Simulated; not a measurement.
# Fe2C2Se6, RPBE: a self-consistent calculation at fixed positions

Program: an electronic-structure code (development build), plane waves with its own PAW datasets. The cell is a known structure type with other elements put in, at an estimated volume. It was generated, and needn't be a real material.

## Input

Lengths are in Å, energies in eV and positions fractional. Keys for the starting density, mixing and convergence are left out.

```yaml
crystal:
  lattice:
    - [5.95813019, 0.0, 0.0]
    - [-2.9790651, 5.15989334, 0.0]
    - [-2.9790651, 1.71995977, 5.9198945]
  atoms:
    - { symbol: Fe, position: [0.0, 0.0, 0.0] }
    - { symbol: Fe, position: [0.5, 0.5, 0.5] }
    - { symbol: C, position: [0.25, 0.75, 0.75] }
    - { symbol: C, position: [0.75, 0.25, 0.25] }
    - { symbol: Se, position: [0.5279, 0.75, 0.75] }
    - { symbol: Se, position: [0.25, 0.0279, 0.75] }
    - { symbol: Se, position: [0.9721, 0.4721, 0.75] }
    - { symbol: Se, position: [0.4721, 0.25, 0.25] }
    - { symbol: Se, position: [0.75, 0.9721, 0.25] }
    - { symbol: Se, position: [0.0279, 0.5279, 0.25] }
kpoints:
  mp_grid: { grid: [4, 4, 3], shift: [0.5, 0.5, 0.5] }
magnetization:
  spin_polarized: false
scf:
  occupations: { method: fermi_dirac }
  lower_state_search: "off"
hamiltonian:
  pseudopotentials: { kind: paw }
  xc: rpbe
basis:
  ecutwfc: 420
```

## Result

- Free energy: -42315.8615 eV per cell, -4231.5862 eV per atom (its zero depends on the PAW datasets)
- Energy extrapolated to zero smearing: -42315.7476 eV per cell
- Valence electrons: 136
- k-points at the start of the run: 16
- Spin: not polarised

Electrons near each atom are the smooth valence density's integral over a sphere (radii in Å: Fe 1.40, C 1.06, Se 1.40). The spheres may overlap, only waves up to 11 Å⁻¹ are summed, and the values aren't ionic charges.

| Atom | Electrons |
|---|---|
| Fe 1 | 15.36 |
| Fe 2 | 15.36 |
| C 3 | 4.93 |
| C 4 | 4.93 |
| Se 5 | 15.58 |
| Se 6 | 15.58 |
| Se 7 | 15.58 |
| Se 8 | 15.58 |
| Se 9 | 15.58 |
| Se 10 | 15.58 |

Long-wave Fourier components of the smooth valence density, as its integral over the cell times exp(-iG·r), in electrons:

| h k l | d, Å | Re | Im |
|---|---|---|---|
| 1 -1 0 | 4.461 | 3.78 | 0.00 |
| 0 1 1 | 4.461 | 3.78 | 0.00 |
| 1 0 -1 | 4.461 | 3.78 | 0.00 |
| 0 1 -1 | 3.365 | 44.4 | 0.00 |
| 1 -1 -2 | 3.365 | 44.4 | 0.00 |
| 1 0 1 | 3.365 | 44.4 | 0.00 |
| 1 1 0 | 2.979 | -0.43 | 0.00 |
| 1 -2 -1 | 2.979 | -0.43 | 0.00 |
| 2 -1 -1 | 2.979 | -0.43 | 0.00 |
| 0 0 2 | 2.960 | -46.3 | 0.00 |
| 1 1 -1 | 2.661 | -46.2 | 0.00 |
| 1 -2 0 | 2.661 | 46.2 | 0.00 |
| 1 -2 -2 | 2.661 | -46.2 | 0.00 |
| 2 -1 -2 | 2.661 | 46.2 | 0.00 |

This state isn't known to be the ground state.
